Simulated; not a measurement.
# WSr2O6V, PBE +U: a self-consistent calculation at fixed positions

Program: an electronic-structure code (development build), plane waves with its own PAW datasets. The cell is a known structure type with other elements put in, at an estimated volume. It was generated, and needn't be a real material.

## Input

Lengths are in Å, energies in eV and positions fractional. Keys for the starting density, mixing and convergence are left out.

```yaml
crystal:
  lattice:
    - [0.0, 3.94126262, 3.94126262]
    - [3.94126262, 0.0, 3.94126262]
    - [3.94126262, 3.94126262, 0.0]
  atoms:
    - { symbol: W, position: [0.0, 0.0, 0.0], spin: 1.0 }
    - { symbol: Sr, position: [0.25, 0.25, 0.25] }
    - { symbol: Sr, position: [0.75, 0.75, 0.75] }
    - { symbol: O, position: [0.75, 0.25, 0.25] }
    - { symbol: O, position: [0.25, 0.75, 0.25] }
    - { symbol: O, position: [0.25, 0.75, 0.75] }
    - { symbol: O, position: [0.75, 0.25, 0.75] }
    - { symbol: O, position: [0.25, 0.25, 0.75] }
    - { symbol: O, position: [0.75, 0.75, 0.25] }
    - { symbol: V, position: [0.5, 0.5, 0.5], spin: 2.0 }
kpoints:
  mp_grid: { grid: [4, 4, 4], shift: [0.0, 0.0, 0.0] }
magnetization:
  spin_polarized: true
scf:
  occupations: { method: methfessel_paxton, width: 0.0443 }
  lower_state_search: "off"
hamiltonian:
  pseudopotentials: { kind: paw }
  xc: pbe
  hubbard:
    projectors: all-electron-ortho-atomic
    sites: [{ species: V, l: d, u: 7.72, j: 0.54 }]
basis:
  ecutwfc: 420
```

## Result

- Free energy: -23797.2394 eV per cell, -2379.7239 eV per atom (its zero depends on the PAW datasets)
- Energy extrapolated to zero smearing: -23797.2394 eV per cell
- Valence electrons: 83
- k-points at the start of the run: 8
- Spin: collinear
- Total spin moment of the cell: about 3.0 μB

Electrons near each atom are the smooth valence density's integral over a sphere (radii in Å: W 1.40, Sr 1.40, O 0.95, V 1.40). The spheres may overlap, only waves up to 11 Å⁻¹ are summed, and the values aren't ionic charges. The spin moments are the program's own, from other spheres that don't overlap.

| Atom | Electrons | Spin moment, μB |
|---|---|---|
| W 1 | 13.15 | 0.10 |
| Sr 2 | 8.04 | 0.00 |
| Sr 3 | 8.04 | 0.00 |
| O 4 | 5.77 | 0.01 |
| O 5 | 5.77 | 0.01 |
| O 6 | 5.77 | 0.01 |
| O 7 | 5.77 | 0.01 |
| O 8 | 5.77 | 0.01 |
| O 9 | 5.77 | 0.01 |
| V 10 | 13.21 | 2.00 |

Eigenvalues of the Hubbard occupation matrices (spin up; spin down):

- V 10 3d: 0.15 0.15 0.94 0.94 0.94; 0.05 0.05 0.05 0.14 0.14

Long-wave Fourier components of the smooth valence density, as its integral over the cell times exp(-iG·r), in electrons:

| h k l | d, Å | Re | Im |
|---|---|---|---|
| 0 0 1 | 4.551 | -0.39 | 0.00 |
| 0 1 0 | 4.551 | -0.39 | 0.00 |
| 1 0 0 | 4.551 | -0.39 | 0.00 |
| 1 1 1 | 4.551 | -0.39 | 0.00 |
| 0 1 1 | 3.941 | 17.1 | 0.00 |
| 1 0 1 | 3.941 | 17.1 | 0.00 |
| 1 1 0 | 3.941 | 17.1 | 0.00 |
| 0 1 -1 | 2.787 | 14.3 | 0.00 |
| 1 0 -1 | 2.787 | 14.3 | 0.00 |
| 1 1 2 | 2.787 | 14.3 | 0.00 |
| 1 2 1 | 2.787 | 14.3 | 0.00 |
| 1 -1 0 | 2.787 | 14.3 | 0.00 |
| 2 1 1 | 2.787 | 14.3 | 0.00 |
| 1 1 -1 | 2.377 | -1.72 | 0.00 |

This state isn't known to be the ground state.
